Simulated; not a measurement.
# Ca3Al7Ag2, PBE: a self-consistent calculation at fixed positions

Program: an electronic-structure code (development build), plane waves with its own PAW datasets. The cell is strained, with displaced atoms. It was generated, and needn't be a real material.

## Input

Lengths are in Å, energies in eV and positions fractional. Keys for the starting density, mixing and convergence are left out.

```yaml
crystal:
  lattice:
    - [2.741187, 4.885428, 0.019348]
    - [-2.858901, 4.95339, 0.028802]
    - [0.0242, -3.235389, 9.045581]
  atoms:
    - { symbol: Ca, position: [0.129878, 0.146063, 0.416535] }
    - { symbol: Ca, position: [0.864977, 0.840823, 0.580482] }
    - { symbol: Al, position: [0.578873, 0.58611, 0.25012] }
    - { symbol: Al, position: [0.082687, 0.588793, 0.259387] }
    - { symbol: Al, position: [0.574319, 0.094118, 0.263419] }
    - { symbol: Al, position: [0.932394, 0.45827, 0.766875] }
    - { symbol: Al, position: [0.404106, 0.4664, 0.73774] }
    - { symbol: Al, position: [0.42151, 0.900446, 0.750829] }
    - { symbol: Al, position: [0.466813, 0.474912, 0.484775] }
    - { symbol: Ca, position: [0.020804, 0.985966, 0.992475] }
    - { symbol: Ag, position: [0.338148, 0.33789, 0.000973] }
    - { symbol: Ag, position: [0.660232, 0.68325, 0.995061] }
kpoints:
  mp_grid: { grid: [4, 4, 2], shift: [0.0, 0.0, 0.5] }
magnetization:
  spin_polarized: false
scf:
  occupations: { method: fermi_dirac }
  lower_state_search: "off"
hamiltonian:
  pseudopotentials: { kind: paw }
  xc: pbe
basis:
  ecutwfc: 420
```

## Result

- Free energy: -24396.8893 eV per cell, -2033.0741 eV per atom (its zero depends on the PAW datasets)
- Energy extrapolated to zero smearing: -24396.7880 eV per cell
- Valence electrons: 89
- k-points at the start of the run: 16
- Spin: not polarised

Electrons near each atom are the smooth valence density's integral over a sphere (radii in Å: Ca 1.40, Al 1.40, Ag 1.40). The spheres may overlap, only waves up to 11 Å⁻¹ are summed, and the values aren't ionic charges.

| Atom | Electrons |
|---|---|
| Ca 1 | 8.52 |
| Ca 2 | 8.54 |
| Al 3 | 2.05 |
| Al 4 | 2.11 |
| Al 5 | 2.11 |
| Al 6 | 2.09 |
| Al 7 | 2.15 |
| Al 8 | 2.11 |
| Al 9 | 2.18 |
| Ca 10 | 8.40 |
| Ag 11 | 18.11 |
| Ag 12 | 18.15 |

Long-wave Fourier components of the smooth valence density, as its integral over the cell times exp(-iG·r), in electrons:

| h k l | d, Å | Re | Im |
|---|---|---|---|
| 0 0 1 | 9.061 | 26.5 | 0.48 |
| 0 1 0 | 4.845 | -3.54 | 2.81 |
| 1 1 -1 | 4.831 | -3.22 | 0.27 |
| 1 0 0 | 4.744 | -3.50 | -1.61 |
| 1 1 0 | 4.639 | -11.8 | 1.21 |
| 0 1 -1 | 4.612 | -7.21 | 1.89 |
| 1 0 -1 | 4.537 | -12.0 | -1.11 |
| 0 0 2 | 4.531 | 38.8 | 2.49 |
| 0 1 1 | 3.998 | -18.5 | 1.07 |
| 1 1 -2 | 3.966 | -19.8 | 0.57 |
| 1 0 1 | 3.933 | -19.8 | -0.59 |
| 1 1 1 | 3.665 | -10.5 | -0.38 |
| 0 1 -2 | 3.633 | -10.2 | 0.33 |
| 1 0 -2 | 3.602 | -10.7 | -1.20 |

This state isn't known to be the ground state.
